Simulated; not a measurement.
# Ge4Cu2Fe4, PBE: a self-consistent calculation at fixed positions

Program: an electronic-structure code (development build), plane waves with its own PAW datasets. The cell matches entry 1540756 of the Crystallography Open Database, at 1.032 times its volume per atom.

## Input

Lengths are in Å, energies in eV and positions fractional. Keys for the starting density, mixing and convergence are left out.

```yaml
crystal:
  lattice:
    - [5.030209, 0.0, 0.0]
    - [0.0, 4.011637, 0.0]
    - [0.0, 0.0, 6.848077]
  atoms:
    - { symbol: Ge, position: [0.25, 0.5, 0.803] }
    - { symbol: Ge, position: [0.75, 0.5, 0.197] }
    - { symbol: Cu, position: [0.0, 0.0, 0.0] }
    - { symbol: Cu, position: [0.5, 0.0, 0.0] }
    - { symbol: Fe, position: [0.25, 0.5, 0.154] }
    - { symbol: Fe, position: [0.75, 0.5, 0.846] }
    - { symbol: Fe, position: [0.0, 0.5, 0.5] }
    - { symbol: Fe, position: [0.5, 0.5, 0.5] }
    - { symbol: Ge, position: [0.25, 0.0, 0.374] }
    - { symbol: Ge, position: [0.75, 0.0, 0.626] }
kpoints:
  mp_grid: { grid: [4, 5, 3], shift: [0.5, 0.0, 0.0] }
magnetization:
  spin_polarized: false
scf:
  occupations: { method: fermi_dirac }
  lower_state_search: "off"
hamiltonian:
  pseudopotentials: { kind: paw }
  xc: pbe
basis:
  ecutwfc: 420
```

## Result

- Free energy: -48352.7230 eV per cell, -4835.2723 eV per atom (its zero depends on the PAW datasets)
- Energy extrapolated to zero smearing: -48352.5408 eV per cell
- Valence electrons: 158
- k-points at the start of the run: 12
- Spin: not polarised

Electrons near each atom are the smooth valence density's integral over a sphere (radii in Å: Ge 1.40, Cu 1.40, Fe 1.40). The spheres may overlap, only waves up to 11 Å⁻¹ are summed, and the values aren't ionic charges.

| Atom | Electrons |
|---|---|
| Ge 1 | 13.16 |
| Ge 2 | 13.16 |
| Cu 3 | 18.72 |
| Cu 4 | 18.72 |
| Fe 5 | 16.01 |
| Fe 6 | 16.01 |
| Fe 7 | 16.09 |
| Fe 8 | 16.09 |
| Ge 9 | 13.05 |
| Ge 10 | 13.05 |

Long-wave Fourier components of the smooth valence density, as its integral over the cell times exp(-iG·r), in electrons:

| h k l | d, Å | Re | Im |
|---|---|---|---|
| 0 0 1 | 6.848 | 13.3 | 0.00 |
| 1 0 1 | 4.054 | -16.6 | 0.00 |
| 1 0 -1 | 4.054 | 16.6 | 0.00 |
| 0 1 0 | 4.012 | -20.2 | 0.00 |
| 0 1 1 | 3.461 | 20.2 | 0.00 |
| 0 1 -1 | 3.461 | 20.2 | 0.00 |
| 0 0 2 | 3.424 | 30.1 | 0.00 |
| 1 1 1 | 2.852 | -12.7 | 0.00 |
| 1 1 -1 | 2.852 | 12.7 | 0.00 |
| 1 -1 1 | 2.852 | -12.7 | 0.00 |
| 1 -1 -1 | 2.852 | 12.7 | 0.00 |
| 1 0 2 | 2.830 | 9.34 | 0.00 |
| 1 0 -2 | 2.830 | -9.34 | 0.00 |
| 0 1 2 | 2.604 | 27.4 | 0.00 |

This state isn't known to be the ground state.
